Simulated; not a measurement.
# PGe, PBEsol: a self-consistent calculation at fixed positions

Program: an electronic-structure code (development build), plane waves with its own PAW datasets. The cell is a known structure type with other elements put in, then strained and with its atoms displaced. It was generated, and needn't be a real material.

## Input

Lengths are in Å, energies in eV and positions fractional. Keys for the starting density, mixing and convergence are left out.

```yaml
crystal:
  lattice:
    - [0.010962, 2.609758, 2.577737]
    - [2.57127, 0.021688, 2.567011]
    - [2.586047, 2.613809, 0.00691]
  atoms:
    - { symbol: P, position: [0.24931, 0.251849, 0.241409] }
    - { symbol: Ge, position: [0.987771, 0.032623, 0.970295] }
kpoints:
  mp_grid: { grid: [6, 6, 6], shift: [0.0, 0.5, 0.0] }
magnetization:
  spin_polarized: false
scf:
  occupations: { method: fermi_dirac }
  lower_state_search: "off"
hamiltonian:
  pseudopotentials: { kind: paw }
  xc: pbesol
basis:
  ecutwfc: 420
```

## Result

- Free energy: -4992.4627 eV per cell, -2496.2314 eV per atom (its zero depends on the PAW datasets)
- Energy extrapolated to zero smearing: -4992.4435 eV per cell
- Valence electrons: 19
- k-points at the start of the run: 108
- Spin: not polarised

Electrons near each atom are the smooth valence density's integral over a sphere (radii in Å: P 1.39, Ge 1.40). The spheres may overlap, only waves up to 11 Å⁻¹ are summed, and the values aren't ionic charges.

| Atom | Electrons |
|---|---|
| P 1 | 5.10 |
| Ge 2 | 13.54 |

Long-wave Fourier components of the smooth valence density, as its integral over the cell times exp(-iG·r), in electrons:

| h k l | d, Å | Re | Im |
|---|---|---|---|
| 1 1 1 | 2.995 | 9.54 | 2.33 |
| 0 0 1 | 2.985 | 9.55 | 0.03 |
| 1 0 0 | 2.978 | 9.59 | -1.01 |
| 0 1 0 | 2.962 | 9.37 | -3.69 |
| 1 0 1 | 2.601 | 7.33 | 2.25 |
| 0 1 1 | 2.573 | 7.61 | -0.21 |
| 1 1 0 | 2.569 | 7.54 | -1.12 |
| 1 1 2 | 1.838 | 6.73 | 1.66 |
| 2 1 1 | 1.834 | 6.86 | 0.92 |
| 0 1 -1 | 1.821 | 6.34 | -2.58 |
| 1 -1 0 | 1.820 | 6.58 | 1.88 |
| 1 0 -1 | 1.819 | 6.80 | -0.74 |
| 1 2 1 | 1.817 | 6.76 | -0.98 |
| 2 1 2 | 1.572 | 5.49 | 2.04 |

This state isn't known to be the ground state.
